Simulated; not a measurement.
# O6C2, PBE: a self-consistent calculation at fixed positions

Program: an electronic-structure code (development build), plane waves with its own PAW datasets. The cell is a known structure type with other elements put in, at an estimated volume. It was generated, and needn't be a real material.

## Input

Lengths are in Å, energies in eV and positions fractional. Keys for the starting density, mixing and convergence are left out.

```yaml
crystal:
  lattice:
    - [1.995958, 2.743268, 0.0]
    - [1.995958, -2.743268, 0.0]
    - [0.0, 0.0, -4.975061]
  atoms:
    - { symbol: O, position: [0.1177, 0.8823, 0.032] }
    - { symbol: O, position: [0.8823, 0.1177, 0.532] }
    - { symbol: O, position: [0.5642, 0.4358, 0.7832] }
    - { symbol: O, position: [0.4358, 0.5642, 0.2832] }
    - { symbol: O, position: [0.2412, 0.7588, 0.6948] }
    - { symbol: O, position: [0.7588, 0.2412, 0.1948] }
    - { symbol: C, position: [0.3415, 0.6585, 0.928] }
    - { symbol: C, position: [0.6585, 0.3415, 0.428] }
kpoints:
  mp_grid: { grid: [6, 6, 4], shift: [0.0, 0.0, 0.5] }
magnetization:
  spin_polarized: false
scf:
  occupations: { method: fermi_dirac, width: 0.0471 }
  lower_state_search: "off"
hamiltonian:
  pseudopotentials: { kind: paw }
  xc: pbe
basis:
  ecutwfc: 420
```

## Result

- Free energy: -3882.1374 eV per cell, -485.2672 eV per atom (its zero depends on the PAW datasets)
- Energy extrapolated to zero smearing: -3882.1319 eV per cell
- Valence electrons: 44
- k-points at the start of the run: 26
- Spin: not polarised

Electrons near each atom are the smooth valence density's integral over a sphere (radii in Å: O 0.95, C 1.06). The spheres may overlap, only waves up to 11 Å⁻¹ are summed, and the values aren't ionic charges.

| Atom | Electrons |
|---|---|
| O 1 | 5.76 |
| O 2 | 5.76 |
| O 3 | 5.72 |
| O 4 | 5.72 |
| O 5 | 5.82 |
| O 6 | 5.82 |
| C 7 | 5.43 |
| C 8 | 5.43 |

Long-wave Fourier components of the smooth valence density, as its integral over the cell times exp(-iG·r), in electrons:

| h k l | d, Å | Re | Im |
|---|---|---|---|
| 1 0 0 | 3.228 | -3.50 | 0.00 |
| 0 1 0 | 3.228 | -3.50 | 0.00 |
| 1 -1 0 | 2.743 | -3.19 | 0.00 |
| 1 0 1 | 2.708 | 4.66 | -4.67 |
| 1 0 -1 | 2.708 | -4.66 | -4.67 |
| 0 1 1 | 2.708 | -4.66 | 4.67 |
| 0 1 -1 | 2.708 | 4.66 | 4.67 |
| 0 0 2 | 2.487 | -3.78 | -2.14 |
| 1 -1 1 | 2.402 | 3.29 | -5.53 |
| 1 -1 -1 | 2.402 | -3.29 | -5.53 |
| 1 1 0 | 1.996 | 19.7 | 0.00 |
| 0 1 2 | 1.970 | 8.00 | -5.04 |
| 0 1 -2 | 1.970 | 8.00 | 5.04 |
| 1 0 2 | 1.970 | 8.00 | -5.04 |

This state isn't known to be the ground state.
